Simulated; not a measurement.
# ZrIr, LDA: a self-consistent calculation at fixed positions

Program: an electronic-structure code (development build), plane waves with its own PAW datasets. The cell is a known structure type with other elements put in, at an estimated volume. It was generated, and needn't be a real material.

## Input

Lengths are in Å, energies in eV and positions fractional. Keys for the starting density, mixing and convergence are left out.

```yaml
crystal:
  lattice:
    - [3.246683, 0.0, 0.0]
    - [0.0, 3.246683, 0.0]
    - [0.0, 0.0, 3.246683]
  atoms:
    - { symbol: Zr, position: [0.5, 0.5, 0.5] }
    - { symbol: Ir, position: [0.0, 0.0, 0.0] }
kpoints:
  mp_grid: { grid: [6, 6, 6], shift: [0.5, 0.5, 0.5] }
magnetization:
  spin_polarized: false
scf:
  occupations: { method: gaussian, width: 0.0379 }
  lower_state_search: "off"
hamiltonian:
  pseudopotentials: { kind: paw }
  xc: lda
basis:
  ecutwfc: 420
```

## Result

- Free energy: -15742.3575 eV per cell, -7871.1787 eV per atom (its zero depends on the PAW datasets)
- Energy extrapolated to zero smearing: -15742.3546 eV per cell
- Valence electrons: 29
- k-points at the start of the run: 10
- Spin: not polarised

Electrons near each atom are the smooth valence density's integral over a sphere (radii in Å: Zr 1.40, Ir 1.40). The spheres may overlap, only waves up to 11 Å⁻¹ are summed, and the values aren't ionic charges.

| Atom | Electrons |
|---|---|
| Zr 1 | 10.27 |
| Ir 2 | 16.12 |

Long-wave Fourier components of the smooth valence density, as its integral over the cell times exp(-iG·r), in electrons:

| h k l | d, Å | Re | Im |
|---|---|---|---|
| 0 0 1 | 3.247 | 4.27 | 0.00 |
| 0 1 0 | 3.247 | 4.27 | 0.00 |
| 1 0 0 | 3.247 | 4.27 | 0.00 |
| 0 1 1 | 2.296 | 11.2 | 0.00 |
| 0 1 -1 | 2.296 | 11.2 | 0.00 |
| 1 0 1 | 2.296 | 11.2 | 0.00 |
| 1 0 -1 | 2.296 | 11.2 | 0.00 |
| 1 1 0 | 2.296 | 11.2 | 0.00 |
| 1 -1 0 | 2.296 | 11.2 | 0.00 |
| 1 1 1 | 1.875 | 2.18 | 0.00 |
| 1 1 -1 | 1.875 | 2.18 | 0.00 |
| 1 -1 1 | 1.875 | 2.18 | 0.00 |
| 1 -1 -1 | 1.875 | 2.18 | 0.00 |
| 0 0 2 | 1.623 | 5.41 | 0.00 |

This state isn't known to be the ground state.
